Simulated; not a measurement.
# Bi2Ag2Eu, r2SCAN: a self-consistent calculation at fixed positions

Program: an electronic-structure code (development build), plane waves with its own PAW datasets. The cell is a crystal's, with a point defect. It was generated, and needn't be a real material.

## Input

Lengths are in Å, energies in eV and positions fractional. Keys for the starting density, mixing and convergence are left out.

```yaml
crystal:
  lattice:
    - [4.91712, -0.005977, -0.132705]
    - [-2.463736, 4.376533, 0.087265]
    - [-0.221466, 0.040298, 8.179242]
  atoms:
    - { symbol: Bi, position: [0.317481, 0.709333, 0.247632] }
    - { symbol: Bi, position: [0.69628, 0.28211, 0.775908] }
    - { symbol: Ag, position: [0.381509, 0.696804, 0.748436] }
    - { symbol: Ag, position: [0.71669, 0.37416, 0.246597] }
    - { symbol: Eu, position: [0.11055, 0.038672, 0.458595] }
kpoints:
  mp_grid: { grid: [4, 4, 3], shift: [0.0, 0.5, 0.0] }
magnetization:
  spin_polarized: false
scf:
  occupations: { method: fermi_dirac }
  lower_state_search: standard
hamiltonian:
  pseudopotentials: { kind: paw }
  xc: r2scan
basis:
  ecutwfc: 500
```

## Result

- Free energy: -48802.4304 eV per cell, -9760.4861 eV per atom (its zero depends on the PAW datasets)
- Energy extrapolated to zero smearing: -48802.3206 eV per cell
- Valence electrons: 85
- k-points at the start of the run: 24
- Spin: not polarised

Electrons near each atom are the smooth valence density's integral over a sphere (radii in Å: Bi 1.40, Ag 1.40, Eu 1.40). The spheres may overlap, only waves up to 11 Å⁻¹ are summed, and the values aren't ionic charges.

| Atom | Electrons |
|---|---|
| Bi 1 | 12.97 |
| Bi 2 | 12.84 |
| Ag 3 | 18.04 |
| Ag 4 | 18.08 |
| Eu 5 | 14.63 |

Long-wave Fourier components of the smooth valence density, as its integral over the cell times exp(-iG·r), in electrons:

| h k l | d, Å | Re | Im |
|---|---|---|---|
| 0 0 1 | 8.170 | -12.2 | -4.10 |
| 0 1 0 | 4.373 | -8.82 | 0.57 |
| 1 -1 0 | 4.286 | -21.0 | -2.89 |
| 1 0 0 | 4.279 | -13.0 | -2.99 |
| 0 0 2 | 4.085 | -39.8 | 8.05 |
| 1 -1 -1 | 3.879 | 4.24 | 4.89 |
| 0 1 1 | 3.871 | -17.1 | 4.09 |
| 1 0 -1 | 3.858 | -13.1 | 18.1 |
| 0 1 -1 | 3.840 | -5.48 | -2.29 |
| 1 0 1 | 3.726 | -4.61 | -0.27 |
| 1 -1 1 | 3.717 | -26.8 | 2.60 |
| 1 -1 -2 | 3.037 | 28.9 | -8.50 |
| 1 0 -2 | 3.019 | 23.3 | -12.3 |
| 0 1 2 | 3.000 | 28.3 | -0.65 |

This state isn't known to be the ground state.
